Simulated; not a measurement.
# Mn2Sb2, a composed functional: a self-consistent calculation at fixed positions

Program: an electronic-structure code (development build), plane waves with its own PAW datasets. The cell matches entry 9008900 of the Crystallography Open Database, at 0.998 times its volume per atom.

## Input

Lengths are in Å, energies in eV and positions fractional. Keys for the starting density, mixing and convergence are left out.

```yaml
crystal:
  lattice:
    - [2.058307, 3.565088, 0.0]
    - [-2.058307, 3.565088, 0.0]
    - [0.0, 0.0, 5.779248]
  atoms:
    - { symbol: Mn, position: [0.0, 0.0, 0.0] }
    - { symbol: Mn, position: [0.0, 0.0, 0.5] }
    - { symbol: Sb, position: [0.33333, 0.33334, 0.25] }
    - { symbol: Sb, position: [0.66666, 0.66667, 0.75] }
kpoints:
  mp_grid: { grid: [5, 5, 3], shift: [0.0, 0.0, 0.5] }
magnetization:
  spin_polarized: false
scf:
  occupations: { method: fermi_dirac, width: 0.0168 }
  lower_state_search: "off"
hamiltonian:
  pseudopotentials: { kind: paw }
  xc: { exchange: { slater: 0.24, rpw86: 0.76 }, correlation: pbe }
basis:
  ecutwfc: 420
```

## Result

- Free energy: -20738.3647 eV per cell, -5184.5912 eV per atom (its zero depends on the PAW datasets)
- Energy extrapolated to zero smearing: -20738.3556 eV per cell
- Valence electrons: 60
- k-points at the start of the run: 10
- Spin: not polarised

Electrons near each atom are the smooth valence density's integral over a sphere (radii in Å: Mn 1.40, Sb 1.40). The spheres may overlap, only waves up to 11 Å⁻¹ are summed, and the values aren't ionic charges.

| Atom | Electrons |
|---|---|
| Mn 1 | 14.35 |
| Mn 2 | 14.35 |
| Sb 3 | 13.11 |
| Sb 4 | 13.11 |

Long-wave Fourier components of the smooth valence density, as its integral over the cell times exp(-iG·r), in electrons:

| h k l | d, Å | Re | Im |
|---|---|---|---|
| 0 1 0 | 3.565 | 12.8 | 0.00 |
| 1 0 0 | 3.565 | 12.8 | 0.00 |
| 1 1 0 | 3.565 | 12.8 | 0.00 |
| 0 1 1 | 3.034 | -15.4 | 0.00 |
| 0 1 -1 | 3.034 | 15.4 | 0.00 |
| 1 0 1 | 3.034 | -15.4 | 0.00 |
| 1 0 -1 | 3.034 | 15.4 | 0.00 |
| 1 1 1 | 3.034 | 15.4 | 0.00 |
| 1 1 -1 | 3.034 | -15.4 | 0.00 |
| 0 0 2 | 2.890 | 3.11 | 0.00 |
| 0 1 2 | 2.245 | 23.4 | 0.00 |
| 0 1 -2 | 2.245 | 23.4 | 0.00 |
| 1 0 2 | 2.245 | 23.4 | 0.00 |
| 1 0 -2 | 2.245 | 23.4 | 0.00 |

This state isn't known to be the ground state.
